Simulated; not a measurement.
# Bi3F9Nb2, r2SCAN: a self-consistent calculation at fixed positions

Program: an electronic-structure code (development build), plane waves with its own PAW datasets. The cell is a known structure type with other elements put in, then strained and with its atoms displaced. It was generated, and needn't be a real material.

## Input

Lengths are in Å, energies in eV and positions fractional. Keys for the starting density, mixing and convergence are left out.

```yaml
crystal:
  lattice:
    - [-2.864221, 2.8658, -0.00441]
    - [2.841608, -0.043027, 13.242734]
    - [2.86953, 2.871099, -0.015281]
  atoms:
    - { symbol: Bi, position: [0.194132, 0.413539, 0.826213] }
    - { symbol: Bi, position: [0.744114, 0.588107, 0.163769] }
    - { symbol: F, position: [0.257174, 0.479101, 0.239025] }
    - { symbol: F, position: [0.516943, 0.996478, 0.514789] }
    - { symbol: Bi, position: [0.000477, 0.997668, 0.986073] }
    - { symbol: F, position: [0.105305, 0.164682, 0.454718] }
    - { symbol: F, position: [0.375559, 0.823082, 0.107829] }
    - { symbol: Nb, position: [0.366026, 0.822661, 0.524047] }
    - { symbol: Nb, position: [0.576709, 0.177978, 0.425144] }
    - { symbol: F, position: [0.323882, 0.636021, 0.739025] }
    - { symbol: F, position: [0.652395, 0.341753, 0.338624] }
    - { symbol: F, position: [0.955538, 0.83209, 0.591368] }
    - { symbol: F, position: [0.613194, 0.164411, 0.90875] }
    - { symbol: F, position: [0.77146, 0.516947, 0.744414] }
kpoints:
  mp_grid: { grid: [5, 2, 5], shift: [0.5, 0.5, 0.0] }
magnetization:
  spin_polarized: false
scf:
  occupations: { method: fermi_dirac }
  lower_state_search: "off"
hamiltonian:
  pseudopotentials: { kind: paw }
  xc: r2scan
basis:
  ecutwfc: 500
```

## Result

- Free energy: -53641.4728 eV per cell, -3831.5338 eV per atom (its zero depends on the PAW datasets)
- Energy extrapolated to zero smearing: -53641.2719 eV per cell
- Valence electrons: 134
- k-points at the start of the run: 25
- Spin: not polarised

Electrons near each atom are the smooth valence density's integral over a sphere (radii in Å: Bi 1.40, F 0.96, Nb 1.40). The spheres may overlap, only waves up to 11 Å⁻¹ are summed, and the values aren't ionic charges.

| Atom | Electrons |
|---|---|
| Bi 1 | 12.78 |
| Bi 2 | 12.73 |
| F 3 | 6.83 |
| F 4 | 6.69 |
| Bi 5 | 12.76 |
| F 6 | 6.82 |
| F 7 | 6.94 |
| Nb 8 | 12.59 |
| Nb 9 | 11.52 |
| F 10 | 6.68 |
| F 11 | 6.69 |
| F 12 | 6.92 |
| F 13 | 6.80 |
| F 14 | 6.80 |

Long-wave Fourier components of the smooth valence density, as its integral over the cell times exp(-iG·r), in electrons:

| h k l | d, Å | Re | Im |
|---|---|---|---|
| 0 1 0 | 13.248 | -0.77 | 0.02 |
| 0 2 0 | 6.624 | 13.2 | -0.33 |
| 0 3 0 | 4.416 | -24.0 | 1.18 |
| 0 0 1 | 4.017 | -6.84 | 1.11 |
| 0 1 1 | 4.008 | -14.2 | 1.80 |
| 1 -1 0 | 4.006 | -8.82 | -2.82 |
| 1 0 0 | 4.004 | -10.2 | -4.06 |
| 0 1 -1 | 3.699 | -5.83 | 2.75 |
| 1 -2 0 | 3.686 | -4.49 | -2.82 |
| 1 1 0 | 3.680 | 8.27 | 0.80 |
| 0 2 1 | 3.678 | 15.0 | 0.85 |
| 0 4 0 | 3.312 | -9.02 | -1.74 |
| 0 2 -1 | 3.234 | 18.8 | -7.26 |
| 1 -3 0 | 3.222 | 25.5 | 8.67 |

This state isn't known to be the ground state.
